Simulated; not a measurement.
# CoO3Sr, r2SCAN +U: a self-consistent calculation at fixed positions

Program: an electronic-structure code (development build), plane waves with its own PAW datasets. The cell is a known structure type with other elements put in, at an estimated volume. It was generated, and needn't be a real material.

## Input

Lengths are in Å, energies in eV and positions fractional. Keys for the starting density, mixing and convergence are left out.

```yaml
crystal:
  lattice:
    - [3.89613275, 0.0, 0.0]
    - [0.0, 3.89613275, 0.0]
    - [0.0, 0.0, 3.89613275]
  atoms:
    - { symbol: Co, position: [0.0, 0.0, 0.0], spin: 5.0 }
    - { symbol: O, position: [0.5, 0.0, 0.0] }
    - { symbol: O, position: [0.0, 0.5, 0.0] }
    - { symbol: O, position: [0.0, 0.0, 0.5] }
    - { symbol: Sr, position: [0.5, 0.5, 0.5] }
kpoints:
  mp_grid: { grid: [5, 5, 5], shift: [0.5, 0.5, 0.5] }
magnetization:
  spin_polarized: true
scf:
  occupations: { method: fermi_dirac, width: 0.0694 }
hamiltonian:
  pseudopotentials: { kind: paw }
  xc: r2scan
  hubbard:
    projectors: all-electron-ortho-atomic
    sites: [{ species: Co, l: d, u_eff: 5.5 }]
basis:
  ecutwfc: 500
```

## Result

- Free energy: -10391.5217 eV per cell, -2078.3043 eV per atom (its zero depends on the PAW datasets)
- Energy extrapolated to zero smearing: -10391.4984 eV per cell
- Valence electrons: 45
- k-points at the start of the run: 63 (the crystal's symmetry wasn't imposed)
- Spin: collinear
- Total spin moment of the cell: about 1.0 μB

Electrons near each atom are the smooth valence density's integral over a sphere (radii in Å: Co 1.39, O 0.95, Sr 1.40). The spheres may overlap, only waves up to 11 Å⁻¹ are summed, and the values aren't ionic charges. The spin moments are the program's own, from other spheres that don't overlap.

| Atom | Electrons | Spin moment, μB |
|---|---|---|
| Co 1 | 17.33 | 2.17 |
| O 2 | 5.63 | -0.43 |
| O 3 | 5.63 | -0.43 |
| O 4 | 5.63 | -0.43 |
| Sr 5 | 8.02 | 0.01 |

Eigenvalues of the Hubbard occupation matrices (spin up; spin down):

- Co 1 3d: 0.85 0.85 0.99 0.99 1.00; 0.07 0.15 0.15 1.00 1.00

Long-wave Fourier components of the smooth valence density, as its integral over the cell times exp(-iG·r), in electrons:

| h k l | d, Å | Re | Im |
|---|---|---|---|
| 0 0 1 | 3.896 | 12.8 | 0.00 |
| 0 1 0 | 3.896 | 12.8 | 0.00 |
| 1 0 0 | 3.896 | 12.8 | 0.00 |
| 0 1 1 | 2.755 | 11.8 | 0.00 |
| 0 1 -1 | 2.755 | 11.7 | 0.00 |
| 1 0 1 | 2.755 | 11.8 | 0.00 |
| 1 0 -1 | 2.755 | 11.7 | 0.00 |
| 1 1 0 | 2.755 | 11.8 | 0.00 |
| 1 -1 0 | 2.755 | 11.7 | 0.00 |
| 1 1 1 | 2.249 | -2.98 | 0.00 |
| 1 1 -1 | 2.249 | -3.04 | 0.00 |
| 1 -1 1 | 2.249 | -3.04 | 0.00 |
| 1 -1 -1 | 2.249 | -3.04 | 0.00 |
| 0 0 2 | 1.948 | 20.1 | 0.00 |

This state isn't known to be the ground state.
